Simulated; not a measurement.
# CoCl2O2H4CaPd3, a composed functional: a self-consistent calculation at fixed positions

Program: an electronic-structure code (development build), plane waves with its own PAW datasets. The cell is a stack of two films. It was generated, and needn't be a real material.

## Input

Lengths are in Å, energies in eV and positions fractional. Keys for the starting density, mixing and convergence are left out.

```yaml
crystal:
  lattice:
    - [4.710673, 0.163213, -0.000195]
    - [0.019765, -3.66236, 0.065456]
    - [-0.000421, -0.178757, 10.14053]
  atoms:
    - { symbol: Co, position: [0.952347, 0.827935, 0.066503] }
    - { symbol: Cl, position: [0.12907, 0.293389, 0.196339] }
    - { symbol: Cl, position: [0.567995, 0.466922, 0.490809] }
    - { symbol: O, position: [0.027028, 0.932832, 0.480701] }
    - { symbol: O, position: [0.646175, 0.864355, 0.192675] }
    - { symbol: H, position: [0.207168, 0.802658, 0.499368] }
    - { symbol: H, position: [0.050491, 0.055889, 0.405134] }
    - { symbol: H, position: [0.508996, 0.986781, 0.185221] }
    - { symbol: H, position: [0.642436, 0.72397, 0.287913] }
    - { symbol: Ca, position: [0.993205, 0.852723, 0.692477] }
    - { symbol: Pd, position: [0.992563, 0.342709, 0.870592] }
    - { symbol: Pd, position: [0.486899, 0.35442, 0.701704] }
    - { symbol: Pd, position: [0.483534, 0.851261, 0.867519] }
kpoints:
  mp_grid: { grid: [4, 5, 2], shift: [0.5, 0.0, 0.0] }
magnetization:
  spin_polarized: false
scf:
  occupations: { method: fermi_dirac }
  lower_state_search: "off"
hamiltonian:
  pseudopotentials: { kind: paw }
  xc:
    exchange: { pbe: { weight: 1.0, kappa: 0.823, mu: 0.138 } }
    correlation: lda
basis:
  ecutwfc: 420
```

## Result

- Free energy: -31184.8786 eV per cell, -2398.8368 eV per atom (its zero depends on the PAW datasets)
- Energy extrapolated to zero smearing: -31184.7384 eV per cell
- Valence electrons: 111
- k-points at the start of the run: 20
- Spin: not polarised

Electrons near each atom are the smooth valence density's integral over a sphere (radii in Å: Co 1.39, Cl 1.28, O 0.95, H 0.66, Ca 1.40, Pd 1.40). The spheres may overlap, only waves up to 11 Å⁻¹ are summed, and the values aren't ionic charges.

| Atom | Electrons |
|---|---|
| Co 1 | 16.44 |
| Cl 2 | 6.26 |
| Cl 3 | 6.37 |
| O 4 | 6.11 |
| O 5 | 6.12 |
| H 6 | 0.99 |
| H 7 | 1.31 |
| H 8 | 1.62 |
| H 9 | 0.79 |
| Ca 10 | 8.82 |
| Pd 11 | 17.32 |
| Pd 12 | 17.62 |
| Pd 13 | 17.30 |

Long-wave Fourier components of the smooth valence density, as its integral over the cell times exp(-iG·r), in electrons:

| h k l | d, Å | Re | Im |
|---|---|---|---|
| 0 0 1 | 10.136 | 20.4 | 28.8 |
| 0 0 2 | 5.068 | -8.37 | 0.99 |
| 1 0 0 | 4.712 | 7.39 | 4.00 |
| 1 0 1 | 4.273 | 17.2 | -9.24 |
| 1 0 -1 | 4.272 | 9.03 | 16.0 |
| 0 1 0 | 3.659 | 6.40 | 7.88 |
| 0 1 1 | 3.481 | 17.4 | 1.02 |
| 1 0 2 | 3.451 | 20.7 | -1.73 |
| 1 0 -2 | 3.450 | 13.0 | 7.23 |
| 0 1 -1 | 3.403 | -3.22 | 18.8 |
| 0 0 3 | 3.379 | -17.3 | -5.57 |
| 0 1 2 | 3.018 | 12.2 | 9.72 |
| 1 -1 0 | 2.932 | 14.7 | -0.89 |
| 0 1 -2 | 2.918 | 0.13 | 15.0 |

This state isn't known to be the ground state.
